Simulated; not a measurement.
# Y2Ru4, LDA: a self-consistent calculation at fixed positions

Program: an electronic-structure code (development build), plane waves with its own PAW datasets. The cell is a slab in vacuum. It was generated, and needn't be a real material.

## Input

Lengths are in Å, energies in eV and positions fractional. Keys for the starting density, mixing and convergence are left out.

```yaml
crystal:
  lattice:
    - [5.088361, 0.0, 0.0]
    - [0.088834, -7.078985, 0.0]
    - [0.0, 0.0, 18.65320841]
  atoms:
    - { symbol: "Y", position: [0.391765, 0.353096, 0.53602061] }
    - { symbol: "Y", position: [0.846013, 0.623872, 0.54431432] }
    - { symbol: Ru, position: [0.66421, 0.997849, 0.53448122] }
    - { symbol: Ru, position: [0.852557, 0.231125, 0.45861248] }
    - { symbol: Ru, position: [0.384918, 0.728107, 0.45568568] }
    - { symbol: Ru, position: [0.162969, 0.012029, 0.53420743] }
kpoints:
  mp_grid: { grid: [4, 3, 1], shift: [0.5, 0.5, 0.0] }
magnetization:
  spin_polarized: false
scf:
  occupations: { method: fermi_dirac }
  lower_state_search: "off"
hamiltonian:
  pseudopotentials: { kind: paw }
  xc: lda
efield:
  axis: 3
  dipole_correction: true
  amplitude: -0.046
basis:
  ecutwfc: 420
```

## Result

- Free energy: -30512.2576 eV per cell, -5085.3763 eV per atom (its zero depends on the PAW datasets)
- Energy extrapolated to zero smearing: -30512.0707 eV per cell
- Valence electrons: 86
- k-points at the start of the run: 6
- Spin: not polarised

Electrons near each atom are the smooth valence density's integral over a sphere (radii in Å: Y 1.40, Ru 1.40). The spheres may overlap, only waves up to 11 Å⁻¹ are summed, and the values aren't ionic charges.

| Atom | Electrons |
|---|---|
| Y 1 | 9.03 |
| Y 2 | 8.91 |
| Ru 3 | 15.18 |
| Ru 4 | 14.97 |
| Ru 5 | 14.77 |
| Ru 6 | 15.05 |

Long-wave Fourier components of the smooth valence density, as its integral over the cell times exp(-iG·r), in electrons:

| h k l | d, Å | Re | Im |
|---|---|---|---|
| 0 0 1 | 18.653 | -82.0 | 3.71 |
| 0 0 2 | 9.327 | 71.0 | -6.74 |
| 0 1 0 | 7.079 | 16.8 | -1.82 |
| 0 1 1 | 6.618 | -15.9 | 5.29 |
| 0 1 -1 | 6.618 | -16.6 | -1.51 |
| 0 0 3 | 6.218 | -55.3 | 8.77 |
| 0 1 2 | 5.639 | 14.2 | -8.49 |
| 0 1 -2 | 5.639 | 15.4 | 4.34 |
| 1 0 0 | 5.088 | -3.63 | 3.40 |
| 1 0 1 | 4.909 | 3.12 | -2.68 |
| 1 0 -1 | 4.909 | 3.85 | -3.74 |
| 0 1 3 | 4.672 | -11.8 | 11.1 |
| 0 1 -3 | 4.672 | -13.5 | -6.47 |
| 0 0 4 | 4.663 | 37.7 | -9.86 |

This state isn't known to be the ground state.
